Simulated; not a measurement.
# S2Ca, r2SCAN: a self-consistent calculation at fixed positions

Program: an electronic-structure code (development build), plane waves with its own PAW datasets. The cell is a known structure type with other elements put in, at an estimated volume. It was generated, and needn't be a real material.

## Input

Lengths are in Å, energies in eV and positions fractional. Keys for the starting density, mixing and convergence are left out.

```yaml
crystal:
  lattice:
    - [0.922042, -3.419623, 0.0]
    - [0.922042, -1.585503, -3.02985]
    - [6.802265, 0.0, 0.0]
  atoms:
    - { symbol: S, position: [0.75, 0.75, 0.75] }
    - { symbol: S, position: [0.25, 0.25, 0.25] }
    - { symbol: Ca, position: [0.0, 0.0, 0.0] }
kpoints:
  mp_grid: { grid: [6, 6, 3], shift: [0.0, 0.0, 0.0] }
magnetization:
  spin_polarized: false
scf:
  occupations: { method: fermi_dirac, width: 0.0223 }
  lower_state_search: "off"
hamiltonian:
  pseudopotentials: { kind: paw }
  xc: r2scan
basis:
  ecutwfc: 500
```

## Result

- Free energy: -3634.2745 eV per cell, -1211.4248 eV per atom (its zero depends on the PAW datasets)
- Energy extrapolated to zero smearing: -3634.2701 eV per cell
- Valence electrons: 22
- k-points at the start of the run: 34
- Spin: not polarised

Electrons near each atom are the smooth valence density's integral over a sphere (radii in Å: S 1.32, Ca 1.40). The spheres may overlap, only waves up to 11 Å⁻¹ are summed, and the values aren't ionic charges.

| Atom | Electrons |
|---|---|
| S 1 | 5.13 |
| S 2 | 5.13 |
| Ca 3 | 8.82 |

Long-wave Fourier components of the smooth valence density, as its integral over the cell times exp(-iG·r), in electrons:

| h k l | d, Å | Re | Im |
|---|---|---|---|
| 0 0 1 | 6.488 | 8.46 | 0.00 |
| 0 0 2 | 3.244 | 0.25 | 0.00 |
| 0 1 0 | 3.030 | 5.66 | 0.00 |
| 1 1 1 | 3.030 | 5.66 | 0.00 |
| 1 0 0 | 3.030 | 5.66 | 0.00 |
| 0 1 1 | 2.925 | 0.57 | 0.00 |
| 1 1 0 | 2.925 | 0.58 | 0.00 |
| 1 0 1 | 2.925 | 0.57 | 0.00 |
| 1 0 -1 | 2.595 | 8.80 | 0.00 |
| 1 1 2 | 2.595 | 8.81 | 0.00 |
| 0 1 -1 | 2.595 | 8.80 | 0.00 |
| 0 1 2 | 2.409 | 4.41 | 0.00 |
| 1 0 2 | 2.409 | 4.41 | 0.00 |
| 1 1 -1 | 2.409 | 4.41 | 0.00 |

This state isn't known to be the ground state.
